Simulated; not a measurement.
# OsSc3C4, PBE with spin-orbit coupling: a self-consistent calculation at fixed positions

Program: an electronic-structure code (development build), plane waves with its own PAW datasets. The cell is a crystal's, with a point defect. It was generated, and needn't be a real material.

## Input

Lengths are in Å, energies in eV and positions fractional. Keys for the starting density, mixing and convergence are left out.

```yaml
crystal:
  lattice:
    - [-0.041645, 4.476518, -0.19302]
    - [3.31548, -0.030932, 0.053493]
    - [1.537579, 2.489029, -6.273672]
  atoms:
    - { symbol: Os, position: [0.516943, 0.001509, 0.00041], spin: 2, spin_axis: [-0.00929, 0.99903, -0.04308] }
    - { symbol: Sc, position: [0.157446, 0.186747, 0.61088] }
    - { symbol: Sc, position: [0.766756, 0.746054, 0.400304] }
    - { symbol: Sc, position: [0.024177, 0.523459, 0.989496] }
    - { symbol: C, position: [0.567778, 0.326254, 0.246185] }
    - { symbol: C, position: [0.225946, 0.405422, 0.229359] }
    - { symbol: C, position: [0.501038, 0.646056, 0.754435] }
    - { symbol: C, position: [0.797373, 0.628255, 0.696109] }
kpoints:
  mp_grid: { grid: [5, 6, 3], shift: [0.5, 0.0, 0.0] }
magnetization:
  noncollinear: true
  spin_orbit: true
scf:
  occupations: { method: gaussian, width: 0.0325 }
hamiltonian:
  pseudopotentials: { kind: paw_fr }
  xc: pbe
basis:
  ecutwfc: 420
```

## Result

- Free energy: -18822.5616 eV per cell, -2352.8202 eV per atom (its zero depends on the PAW datasets)
- Energy extrapolated to zero smearing: -18822.5604 eV per cell
- Valence electrons: 65
- k-points at the start of the run: 90
- Spin: spinor wavefunctions, with every site's spin moment under 0.01 μB

Electrons near each atom are the smooth valence density's integral over a sphere (radii in Å: Os 1.40, Sc 1.40, C 1.06). The spheres may overlap, only waves up to 11 Å⁻¹ are summed, and the values aren't ionic charges.

| Atom | Electrons |
|---|---|
| Os 1 | 14.92 |
| Sc 2 | 9.94 |
| Sc 3 | 10.08 |
| Sc 4 | 10.42 |
| C 5 | 3.98 |
| C 6 | 3.91 |
| C 7 | 4.57 |
| C 8 | 4.62 |

Long-wave Fourier components of the smooth valence density, as its integral over the cell times exp(-iG·r), in electrons:

| h k l | d, Å | Re | Im |
|---|---|---|---|
| 0 0 1 | 6.184 | 7.89 | 0.91 |
| 1 0 1 | 4.318 | -3.60 | 0.38 |
| 1 0 0 | 4.089 | -2.74 | 2.50 |
| 0 1 0 | 3.226 | -1.18 | 1.63 |
| 0 1 1 | 3.176 | 1.86 | 0.76 |
| 1 0 2 | 3.167 | -8.89 | -2.18 |
| 0 0 2 | 3.092 | 9.96 | -1.53 |
| 1 0 -1 | 2.907 | -9.75 | -4.45 |
| 1 -1 0 | 2.682 | 0.72 | 0.73 |
| 1 1 1 | 2.640 | 2.74 | 6.55 |
| 0 1 -1 | 2.623 | 0.32 | -1.57 |
| 0 1 2 | 2.545 | -2.53 | -0.08 |
| 1 -1 1 | 2.532 | -22.8 | 2.59 |
| 1 1 2 | 2.451 | -19.4 | 0.18 |

This state isn't known to be the ground state.
